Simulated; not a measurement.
# Te4Ba2Ni2, a composed functional: a self-consistent calculation at fixed positions

Program: an electronic-structure code (development build), plane waves with its own PAW datasets. The cell is a known structure type with other elements put in, at an estimated volume. It was generated, and needn't be a real material.

## Input

Lengths are in Å, energies in eV and positions fractional. Keys for the starting density, mixing and convergence are left out.

```yaml
crystal:
  lattice:
    - [4.869861, 0.0, 0.0]
    - [0.0, 4.869861, 0.0]
    - [0.0, 0.0, 9.775999]
  atoms:
    - { symbol: Te, position: [0.75, 0.25, 0.5] }
    - { symbol: Te, position: [0.25, 0.75, 0.5] }
    - { symbol: Te, position: [0.25, 0.25, 0.1528] }
    - { symbol: Te, position: [0.75, 0.75, 0.8472] }
    - { symbol: Ba, position: [0.25, 0.25, 0.8048] }
    - { symbol: Ba, position: [0.75, 0.75, 0.1952] }
    - { symbol: Ni, position: [0.25, 0.25, 0.4135] }
    - { symbol: Ni, position: [0.75, 0.75, 0.5865] }
kpoints:
  mp_grid: { grid: [4, 4, 2], shift: [0.0, 0.0, 0.5] }
magnetization:
  spin_polarized: false
scf:
  occupations: { method: fermi_dirac, width: 0.023 }
  lower_state_search: "off"
hamiltonian:
  pseudopotentials: { kind: paw }
  xc: { exchange: r2scan, correlation: pbe }
basis:
  ecutwfc: 500
```

## Result

- Free energy: -51603.4142 eV per cell, -6450.4268 eV per atom (its zero depends on the PAW datasets)
- Energy extrapolated to zero smearing: -51603.4061 eV per cell
- Valence electrons: 120
- k-points at the start of the run: 6
- Spin: not polarised

Electrons near each atom are the smooth valence density's integral over a sphere (radii in Å: Te 1.40, Ba 1.40, Ni 1.38). The spheres may overlap, only waves up to 11 Å⁻¹ are summed, and the values aren't ionic charges.

| Atom | Electrons |
|---|---|
| Te 1 | 14.27 |
| Te 2 | 14.27 |
| Te 3 | 14.28 |
| Te 4 | 14.28 |
| Ba 5 | 7.34 |
| Ba 6 | 7.34 |
| Ni 7 | 17.69 |
| Ni 8 | 17.69 |

Long-wave Fourier components of the smooth valence density, as its integral over the cell times exp(-iG·r), in electrons:

| h k l | d, Å | Re | Im |
|---|---|---|---|
| 0 0 1 | 9.776 | -36.7 | 0.00 |
| 0 0 2 | 4.888 | 21.9 | 0.00 |
| 0 1 1 | 4.359 | -25.6 | 0.00 |
| 0 1 -1 | 4.359 | 25.6 | 0.00 |
| 1 0 1 | 4.359 | -25.6 | 0.00 |
| 1 0 -1 | 4.359 | 25.6 | 0.00 |
| 0 1 2 | 3.450 | 11.1 | 0.00 |
| 0 1 -2 | 3.450 | -11.1 | 0.00 |
| 1 0 2 | 3.450 | 11.1 | 0.00 |
| 1 0 -2 | 3.450 | -11.1 | 0.00 |
| 1 1 0 | 3.443 | -37.5 | 0.00 |
| 1 -1 0 | 3.443 | 37.5 | 0.00 |
| 0 0 3 | 3.259 | -44.6 | 0.00 |
| 1 1 1 | 3.248 | -10.0 | 0.00 |

This state isn't known to be the ground state.
